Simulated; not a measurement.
# Zn2Bi2B2, a composed functional: a self-consistent calculation at fixed positions

Program: an electronic-structure code (development build), plane waves with its own PAW datasets. The cell is a known structure type with other elements put in, at an estimated volume. It was generated, and needn't be a real material.

## Input

Lengths are in Å, energies in eV and positions fractional. Keys for the starting density, mixing and convergence are left out.

```yaml
crystal:
  lattice:
    - [4.071481, 0.0, 0.0]
    - [-2.035741, 3.526008, 0.0]
    - [0.0, 0.0, 8.244728]
  atoms:
    - { symbol: Zn, position: [0.3333, 0.6667, 0.75] }
    - { symbol: Zn, position: [0.6666, 0.3333, 0.25] }
    - { symbol: Bi, position: [0.3333, 0.6667, 0.25] }
    - { symbol: Bi, position: [0.6666, 0.3333, 0.75] }
    - { symbol: B, position: [0.0, 0.0, 0.0] }
    - { symbol: B, position: [0.0, 0.0, 0.5] }
kpoints:
  mp_grid: { grid: [3, 3, 1], shift: [0, 0, 0] }
magnetization:
  spin_polarized: false
scf:
  occupations: { method: fermi_dirac }
hamiltonian:
  pseudopotentials: { kind: paw }
  xc: { exchange: pbe, correlation: pbe, exx: { coeff: 0.238 } }
basis:
  ecutwfc: 420
```

## Result

The hybrid ran on the mesh above. Its free energy and density were then corrected to a 5×5×3 mesh, by adding the change that a PBE run showed between the two meshes.

- Free energy: -31732.6800 eV per cell, -5288.7800 eV per atom (its zero depends on the PAW datasets)
- Valence electrons: 60
- k-points at the start of the run: 4
- Spin: not polarised

Electrons near each atom are the smooth valence density's integral over a sphere (radii in Å: Zn 1.40, Bi 1.40, B 1.15). The spheres may overlap, only waves up to 11 Å⁻¹ are summed, and the values aren't ionic charges.

| Atom | Electrons |
|---|---|
| Zn 1 | 11.81 |
| Zn 2 | 11.81 |
| Bi 3 | 13.17 |
| Bi 4 | 13.17 |
| B 5 | 1.96 |
| B 6 | 1.96 |

Long-wave Fourier components of the smooth valence density, as its integral over the cell times exp(-iG·r), in electrons:

| h k l | d, Å | Re | Im |
|---|---|---|---|
| 0 0 2 | 4.122 | -36.6 | 0.00 |
| 0 1 0 | 3.526 | -15.4 | 0.00 |
| 1 0 0 | 3.526 | -15.3 | -0.01 |
| 1 -1 0 | 3.526 | -15.3 | -0.01 |
| 0 1 1 | 3.242 | -0.37 | 0.00 |
| 0 1 -1 | 3.242 | 0.37 | 0.00 |
| 1 0 1 | 3.242 | 0.41 | 0.00 |
| 1 0 -1 | 3.242 | -0.41 | 0.00 |
| 1 -1 1 | 3.242 | -0.41 | 0.00 |
| 1 -1 -1 | 3.242 | 0.41 | 0.00 |
| 0 1 2 | 2.679 | 16.7 | 0.00 |
| 0 1 -2 | 2.679 | 16.7 | 0.00 |
| 1 0 2 | 2.679 | 16.7 | 0.00 |
| 1 0 -2 | 2.679 | 16.7 | 0.00 |

This state isn't known to be the ground state.
